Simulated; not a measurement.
# Cu2La2Se2O2, r2SCAN: a self-consistent calculation at fixed positions

Program: an electronic-structure code (development build), plane waves with its own PAW datasets. The cell is strained, with displaced atoms. It was generated, and needn't be a real material.

## Input

Lengths are in Å, energies in eV and positions fractional. Keys for the starting density, mixing and convergence are left out.

```yaml
crystal:
  lattice:
    - [3.915448, 0.032413, 0.058027]
    - [0.032413, 4.059426, 0.021599]
    - [0.125518, 0.046721, 9.18479]
  atoms:
    - { symbol: Cu, position: [0.269456, 0.694288, 0.504672] }
    - { symbol: Cu, position: [0.776195, 0.229392, 0.496741] }
    - { symbol: La, position: [0.27593, 0.175732, 0.135958] }
    - { symbol: La, position: [0.728922, 0.774117, 0.855645] }
    - { symbol: Se, position: [0.29643, 0.279788, 0.649665] }
    - { symbol: Se, position: [0.750023, 0.719584, 0.312937] }
    - { symbol: O, position: [0.209411, 0.783282, 0.971753] }
    - { symbol: O, position: [0.748352, 0.316162, 0.9991] }
kpoints:
  mp_grid: { grid: [5, 5, 2], shift: [0.0, 0.5, 0.5] }
magnetization:
  spin_polarized: false
scf:
  occupations: { method: fermi_dirac, width: 0.0853 }
  lower_state_search: "off"
hamiltonian:
  pseudopotentials: { kind: paw }
  xc: r2scan
basis:
  ecutwfc: 500
```

## Result

- Free energy: -37896.3889 eV per cell, -4737.0486 eV per atom (its zero depends on the PAW datasets)
- Energy extrapolated to zero smearing: -37896.3889 eV per cell
- Valence electrons: 104
- k-points at the start of the run: 25
- Spin: not polarised

Electrons near each atom are the smooth valence density's integral over a sphere (radii in Å: Cu 1.40, La 1.40, Se 1.40, O 0.95). The spheres may overlap, only waves up to 11 Å⁻¹ are summed, and the values aren't ionic charges.

| Atom | Electrons |
|---|---|
| Cu 1 | 18.70 |
| Cu 2 | 18.55 |
| La 3 | 8.28 |
| La 4 | 8.38 |
| Se 5 | 15.40 |
| Se 6 | 15.18 |
| O 7 | 5.80 |
| O 8 | 5.74 |

Long-wave Fourier components of the smooth valence density, as its integral over the cell times exp(-iG·r), in electrons:

| h k l | d, Å | Re | Im |
|---|---|---|---|
| 0 0 1 | 9.182 | -27.7 | -0.19 |
| 0 0 2 | 4.591 | 28.0 | -1.70 |
| 0 1 0 | 4.059 | -5.73 | 0.06 |
| 1 0 0 | 3.914 | -3.41 | 0.68 |
| 0 1 1 | 3.726 | 18.2 | 2.75 |
| 0 1 -1 | 3.699 | -4.70 | 4.57 |
| 1 0 1 | 3.638 | 15.9 | -0.32 |
| 1 0 -1 | 3.564 | -12.6 | 4.92 |
| 0 0 3 | 3.061 | -7.23 | 10.0 |
| 0 1 2 | 3.056 | -28.3 | -5.70 |
| 0 1 -2 | 3.026 | 23.2 | -5.53 |
| 1 0 2 | 3.021 | -22.8 | -0.85 |
| 1 0 -2 | 2.938 | 27.7 | -8.14 |
| 1 1 0 | 2.840 | 9.76 | 3.04 |

This state isn't known to be the ground state.
